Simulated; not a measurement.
# Sc2Si2Sm2, PBE: a self-consistent calculation at fixed positions

Program: an electronic-structure code (development build), plane waves with its own PAW datasets. The cell matches entry 1536911 of the Crystallography Open Database, at 1.010 times its volume per atom.

## Input

Lengths are in Å, energies in eV and positions fractional. Keys for the starting density, mixing and convergence are left out.

```yaml
crystal:
  lattice:
    - [0.0, 4.269671, 0.0]
    - [4.269671, 0.0, 0.0]
    - [2.134836, 2.134836, -7.806826]
  atoms:
    - { symbol: Sc, position: [0.5, 0.0, 0.0] }
    - { symbol: Sc, position: [0.0, 0.5, 0.0] }
    - { symbol: Si, position: [0.12, 0.12, 0.76] }
    - { symbol: Si, position: [0.88, 0.88, 0.24] }
    - { symbol: Sm, position: [0.3249, 0.3249, 0.3502] }
    - { symbol: Sm, position: [0.6751, 0.6751, 0.6498] }
kpoints:
  mp_grid: { grid: [5, 5, 3], shift: [0.5, 0.5, 0.5] }
magnetization:
  spin_polarized: false
scf:
  occupations: { method: fermi_dirac }
  lower_state_search: "off"
hamiltonian:
  pseudopotentials: { kind: paw }
  xc: pbe
basis:
  ecutwfc: 420
```

## Result

- Free energy: -22026.9166 eV per cell, -3671.1528 eV per atom (its zero depends on the PAW datasets)
- Energy extrapolated to zero smearing: -22026.0574 eV per cell
- Valence electrons: 62
- k-points at the start of the run: 24
- Spin: not polarised

Electrons near each atom are the smooth valence density's integral over a sphere (radii in Å: Sc 1.40, Si 1.40, Sm 1.40). The spheres may overlap, only waves up to 11 Å⁻¹ are summed, and the values aren't ionic charges.

| Atom | Electrons |
|---|---|
| Sc 1 | 9.62 |
| Sc 2 | 9.62 |
| Si 3 | 3.33 |
| Si 4 | 3.33 |
| Sm 5 | 13.67 |
| Sm 6 | 13.67 |

Long-wave Fourier components of the smooth valence density, as its integral over the cell times exp(-iG·r), in electrons:

| h k l | d, Å | Re | Im |
|---|---|---|---|
| 0 0 1 | 7.807 | 3.51 | 0.00 |
| 0 1 0 | 4.119 | -7.01 | 0.00 |
| 0 1 1 | 4.119 | -7.01 | 0.00 |
| 1 0 0 | 4.119 | -7.01 | 0.00 |
| 1 0 1 | 4.119 | -7.01 | 0.00 |
| 0 0 2 | 3.903 | 4.68 | 0.00 |
| 0 1 -1 | 3.301 | 16.7 | 0.00 |
| 1 0 -1 | 3.301 | 16.7 | 0.00 |
| 0 1 2 | 3.301 | 16.7 | 0.00 |
| 1 0 2 | 3.301 | 16.7 | 0.00 |
| 1 1 1 | 3.019 | 7.04 | 0.00 |
| 1 -1 0 | 3.019 | 7.04 | 0.00 |
| 1 1 0 | 2.816 | -21.3 | 0.00 |
| 1 1 2 | 2.816 | -21.3 | 0.00 |

This state isn't known to be the ground state.
